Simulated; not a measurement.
# FeSi2, a composed functional: a self-consistent calculation at fixed positions

Program: an electronic-structure code (development build), plane waves with its own PAW datasets. The cell is a slab in vacuum. It was generated, and needn't be a real material.

## Input

Lengths are in Å, energies in eV and positions fractional. Keys for the starting density, mixing and convergence are left out.

```yaml
crystal:
  lattice:
    - [2.669742, 0.0, 0.0]
    - [-0.002252, -2.662351, 0.0]
    - [0.0, 0.0, 13.695082]
  atoms:
    - { symbol: Fe, position: [0.993066, 0.045745, 0.041129] }
    - { symbol: Si, position: [0.485887, 0.550494, 0.149756] }
    - { symbol: Si, position: [0.532207, 0.410588, 0.312485] }
kpoints:
  mp_grid: { grid: [7, 7, 1], shift: [0.5, 0.0, 0.0] }
magnetization:
  spin_polarized: false
scf:
  occupations: { method: fermi_dirac, width: 0.0111 }
  lower_state_search: "off"
hamiltonian:
  pseudopotentials: { kind: paw }
  xc:
    exchange: { pbe: { weight: 1.0, kappa: 1.217, mu: 0.1718 } }
    correlation: { pbe: { weight: 1.0, beta: 0.0631 } }
basis:
  ecutwfc: 420
```

## Result

- Free energy: -5723.0977 eV per cell, -1907.6992 eV per atom (its zero depends on the PAW datasets)
- Energy extrapolated to zero smearing: -5723.0968 eV per cell
- Valence electrons: 24
- k-points at the start of the run: 25
- Spin: not polarised

Electrons near each atom are the smooth valence density's integral over a sphere (radii in Å: Fe 1.40, Si 1.40). The spheres may overlap, only waves up to 11 Å⁻¹ are summed, and the values aren't ionic charges.

| Atom | Electrons |
|---|---|
| Fe 1 | 15.82 |
| Si 2 | 3.80 |
| Si 3 | 3.27 |

Long-wave Fourier components of the smooth valence density, as its integral over the cell times exp(-iG·r), in electrons:

| h k l | d, Å | Re | Im |
|---|---|---|---|
| 0 0 1 | 13.695 | 16.0 | -10.5 |
| 0 0 2 | 6.848 | 9.75 | -8.15 |
| 0 0 3 | 4.565 | 9.64 | -9.48 |
| 0 0 4 | 3.424 | 5.02 | -11.3 |
| 0 0 5 | 2.739 | 2.10 | -9.52 |
| 1 0 0 | 2.670 | 9.21 | 0.53 |
| 0 1 0 | 2.662 | 8.87 | -3.12 |
| 1 0 1 | 2.620 | 10.1 | -1.26 |
| 1 0 -1 | 2.620 | 9.72 | 1.99 |
| 0 1 1 | 2.613 | 8.53 | -4.24 |
| 0 1 -1 | 2.613 | 10.4 | -1.02 |
| 1 0 2 | 2.487 | 9.38 | -4.57 |
| 1 0 -2 | 2.487 | 9.13 | 5.20 |
| 0 1 2 | 2.481 | 7.68 | -6.96 |

This state isn't known to be the ground state.
